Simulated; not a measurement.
# Ge4Li4Al4, r2SCAN: a self-consistent calculation at fixed positions

Program: an electronic-structure code (development build), plane waves with its own PAW datasets. The cell is a slab in vacuum. It was generated, and needn't be a real material.

## Input

Lengths are in Å, energies in eV and positions fractional. Keys for the starting density, mixing and convergence are left out.

```yaml
crystal:
  lattice:
    - [4.094311, 0.0, 0.0]
    - [2.127665, 3.677538, 0.0]
    - [0.0, 0.0, 21.829562]
  atoms:
    - { symbol: Ge, position: [0.638318, 0.611895, 0.071093] }
    - { symbol: Ge, position: [0.001511, 0.857692, 0.240997] }
    - { symbol: Ge, position: [0.436197, 0.17393, 0.400751] }
    - { symbol: Ge, position: [0.833972, 0.449317, 0.563061] }
    - { symbol: Li, position: [0.020967, 0.967931, 0.11669] }
    - { symbol: Li, position: [0.299041, 0.20171, 0.275808] }
    - { symbol: Li, position: [0.785069, 0.465971, 0.441446] }
    - { symbol: Li, position: [0.089117, 0.732014, 0.585602] }
    - { symbol: Al, position: [0.35556, 0.299301, 0.037555] }
    - { symbol: Al, position: [0.747685, 0.556604, 0.199998] }
    - { symbol: Al, position: [0.010971, 0.859058, 0.367203] }
    - { symbol: Al, position: [0.429313, 0.10654, 0.505839] }
kpoints:
  mp_grid: { grid: [5, 5, 1], shift: [0.5, 0.0, 0.0] }
magnetization:
  spin_polarized: false
scf:
  occupations: { method: gaussian, width: 0.2999 }
  lower_state_search: "off"
hamiltonian:
  pseudopotentials: { kind: paw }
  xc: r2scan
basis:
  ecutwfc: 500
```

## Result

- Free energy: -20193.0802 eV per cell, -1682.7567 eV per atom (its zero depends on the PAW datasets)
- Energy extrapolated to zero smearing: -20193.0251 eV per cell
- Valence electrons: 80
- k-points at the start of the run: 13
- Spin: not polarised

Electrons near each atom are the smooth valence density's integral over a sphere (radii in Å: Ge 1.40, Li 1.40, Al 1.40). The spheres may overlap, only waves up to 11 Å⁻¹ are summed, and the values aren't ionic charges.

| Atom | Electrons |
|---|---|
| Ge 1 | 13.18 |
| Ge 2 | 13.25 |
| Ge 3 | 13.45 |
| Ge 4 | 13.08 |
| Li 5 | 2.85 |
| Li 6 | 2.93 |
| Li 7 | 3.04 |
| Li 8 | 3.08 |
| Al 9 | 2.01 |
| Al 10 | 2.10 |
| Al 11 | 2.19 |
| Al 12 | 2.15 |

Long-wave Fourier components of the smooth valence density, as the integral over the cell of the density times exp(-iG·r), in electrons:

| h k l | d, Å | Re | Im |
|---|---|---|---|
| 0 0 1 | 21.830 | -15.5 | -32.5 |
| 0 0 2 | 10.915 | 12.5 | -11.8 |
| 0 0 3 | 7.277 | -2.26 | -0.90 |
| 0 0 4 | 5.457 | -0.47 | -16.2 |
| 0 0 5 | 4.366 | 12.5 | -11.4 |
| 0 1 0 | 3.678 | -6.28 | 2.02 |
| 0 0 6 | 3.638 | -40.0 | -19.5 |
| 0 1 1 | 3.626 | 5.16 | 5.46 |
| 0 1 -1 | 3.626 | -4.68 | 27.3 |
| 1 1 0 | 3.611 | -4.00 | -5.49 |
| 1 1 1 | 3.562 | 20.3 | -6.67 |
| 1 1 -1 | 3.562 | 0.22 | -2.99 |
| 1 0 0 | 3.544 | 2.38 | 11.6 |
| 1 0 1 | 3.498 | -5.90 | 1.01 |

This state isn't known to be the ground state.
